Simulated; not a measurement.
# PbO3Ir, BLYP: a self-consistent calculation at fixed positions

Program: an electronic-structure code (development build), plane waves with its own PAW datasets. The cell is a known structure type with other elements put in, at an estimated volume. It was generated, and needn't be a real material.

## Input

Lengths are in Å, energies in eV and positions fractional. Keys for the starting density, mixing and convergence are left out.

```yaml
crystal:
  lattice:
    - [2.913072, 2.916534, 0.0]
    - [2.913072, -2.916534, 0.0]
    - [0.0, 0.0, -4.089182]
  atoms:
    - { symbol: Pb, position: [0.0, 0.0, 0.0] }
    - { symbol: O, position: [0.482, 0.038, 0.5] }
    - { symbol: O, position: [0.962, 0.518, 0.5] }
    - { symbol: O, position: [0.48, 0.52, 0.0] }
    - { symbol: Ir, position: [0.469, 0.531, 0.5] }
kpoints:
  mp_grid: { grid: [5, 5, 5], shift: [0.0, 0.0, 0.0] }
magnetization:
  spin_polarized: false
scf:
  occupations: { method: fermi_dirac }
  lower_state_search: "off"
hamiltonian:
  pseudopotentials: { kind: paw }
  xc: blyp
basis:
  ecutwfc: 420
```

## Result

- Free energy: -25599.5555 eV per cell, -5119.9111 eV per atom (its zero depends on the PAW datasets)
- Energy extrapolated to zero smearing: -25599.4770 eV per cell
- Valence electrons: 49
- k-points at the start of the run: 27
- Spin: not polarised

Electrons near each atom are the smooth valence density's integral over a sphere (radii in Å: Pb 1.40, O 0.95, Ir 1.40). The spheres may overlap, only waves up to 11 Å⁻¹ are summed, and the values aren't ionic charges.

| Atom | Electrons |
|---|---|
| Pb 1 | 11.71 |
| O 2 | 5.63 |
| O 3 | 5.63 |
| O 4 | 5.64 |
| Ir 5 | 16.07 |

Long-wave Fourier components of the smooth valence density, as its integral over the cell times exp(-iG·r), in electrons:

| h k l | d, Å | Re | Im |
|---|---|---|---|
| 0 1 0 | 4.122 | -7.79 | 2.39 |
| 1 0 0 | 4.122 | -7.79 | -2.39 |
| 0 0 1 | 4.089 | -7.94 | 0.00 |
| 1 -1 0 | 2.917 | 12.0 | 1.68 |
| 1 1 0 | 2.913 | 12.3 | 0.00 |
| 0 1 1 | 2.903 | 12.2 | -0.75 |
| 0 1 -1 | 2.903 | 12.2 | -0.75 |
| 1 0 1 | 2.903 | 12.2 | 0.75 |
| 1 0 -1 | 2.903 | 12.2 | 0.75 |
| 1 -1 1 | 2.374 | 9.20 | 0.60 |
| 1 -1 -1 | 2.374 | 9.20 | 0.60 |
| 1 1 1 | 2.373 | 9.13 | 0.00 |
| 1 1 -1 | 2.373 | 9.13 | 0.00 |
| 0 2 0 | 2.061 | 18.9 | -5.21 |

This state isn't known to be the ground state.
